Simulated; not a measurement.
# Ge8Ba4Al8, a composed functional: a self-consistent calculation at fixed positions

Program: an electronic-structure code (development build), plane waves with its own PAW datasets. The cell is disordered. It was generated, and needn't be a real material.

## Input

Lengths are in Å, energies in eV and positions fractional. Keys for the starting density, mixing and convergence are left out.

```yaml
crystal:
  lattice:
    - [7.544837, -1.760571, -1.989371]
    - [-0.797488, 9.346288, 1.09932]
    - [-0.707883, 0.616511, 7.225299]
  atoms:
    - { symbol: Ge, position: [0.979996, 0.298357, 0.918542] }
    - { symbol: Ge, position: [0.266797, 0.576538, 0.10034] }
    - { symbol: Ge, position: [0.351106, 0.34135, 0.671118] }
    - { symbol: Ge, position: [0.472883, 0.603146, 0.863645] }
    - { symbol: Ge, position: [0.133043, 0.27953, 0.317422] }
    - { symbol: Ge, position: [0.048658, 0.694553, 0.790027] }
    - { symbol: Ge, position: [0.706717, 0.754763, 0.16089] }
    - { symbol: Ge, position: [0.523994, 0.599916, 0.517766] }
    - { symbol: Ba, position: [0.549314, 0.103191, 0.612292] }
    - { symbol: Ba, position: [0.69735, 0.115703, 0.166834] }
    - { symbol: Ba, position: [0.082609, 0.986985, 0.099822] }
    - { symbol: Ba, position: [0.086592, 0.571063, 0.432476] }
    - { symbol: Al, position: [0.401332, 0.838823, 0.919985] }
    - { symbol: Al, position: [0.405675, 0.819609, 0.284724] }
    - { symbol: Al, position: [0.806261, 0.466572, 0.012053] }
    - { symbol: Al, position: [0.730711, 0.82212, 0.75625] }
    - { symbol: Al, position: [0.347383, 0.329051, 0.099177] }
    - { symbol: Al, position: [0.773305, 0.451974, 0.64654] }
    - { symbol: Al, position: [0.903134, 0.872958, 0.493396] }
    - { symbol: Al, position: [0.986556, 0.140084, 0.607295] }
kpoints:
  mp_grid: { grid: [3, 2, 3], shift: [0.5, 0.0, 0.0] }
magnetization:
  spin_polarized: false
scf:
  occupations: { method: fermi_dirac }
  lower_state_search: "off"
hamiltonian:
  pseudopotentials: { kind: paw }
  xc: { exchange: rpbe, correlation: pbe }
basis:
  ecutwfc: 420
```

## Result

- Free energy: -62562.3415 eV per cell, -3128.1171 eV per atom (its zero depends on the PAW datasets)
- Energy extrapolated to zero smearing: -62562.1482 eV per cell
- Valence electrons: 176
- k-points at the start of the run: 10
- Spin: not polarised

Electrons near each atom are the smooth valence density's integral over a sphere (radii in Å: Ge 1.40, Ba 1.40, Al 1.40). The spheres may overlap, only waves up to 11 Å⁻¹ are summed, and the values aren't ionic charges.

| Atom | Electrons |
|---|---|
| Ge 1 | 12.93 |
| Ge 2 | 13.00 |
| Ge 3 | 12.82 |
| Ge 4 | 12.99 |
| Ge 5 | 12.98 |
| Ge 6 | 12.95 |
| Ge 7 | 12.86 |
| Ge 8 | 12.95 |
| Ba 9 | 7.44 |
| Ba 10 | 7.50 |
| Ba 11 | 7.47 |
| Ba 12 | 7.50 |
| Al 13 | 2.19 |
| Al 14 | 2.14 |
| Al 15 | 1.90 |
| Al 16 | 1.99 |
| Al 17 | 1.95 |
| Al 18 | 2.09 |
| Al 19 | 2.04 |
| Al 20 | 1.94 |

Long-wave Fourier components of the smooth valence density, as its integral over the cell times exp(-iG·r), in electrons:

| h k l | d, Å | Re | Im |
|---|---|---|---|
| 0 1 0 | 8.880 | -36.0 | 7.35 |
| 1 0 0 | 7.181 | -0.59 | -17.3 |
| 0 0 1 | 6.770 | 13.3 | 4.14 |
| 1 -1 0 | 6.536 | 21.0 | 39.8 |
| 1 0 -1 | 5.940 | 10.6 | 11.4 |
| 1 -1 -1 | 5.878 | -26.2 | 17.5 |
| 0 1 1 | 5.673 | 1.48 | -4.64 |
| 0 1 -1 | 5.135 | 1.57 | 23.0 |
| 1 1 0 | 4.955 | -2.36 | 7.95 |
| 0 2 0 | 4.440 | -21.5 | -25.7 |
| 1 -2 0 | 4.352 | -20.5 | -24.8 |
| 1 1 -1 | 4.339 | 19.6 | -19.2 |
| 1 0 1 | 4.300 | 17.7 | -6.34 |
| 1 -2 -1 | 4.268 | 21.0 | -3.68 |

This state isn't known to be the ground state.
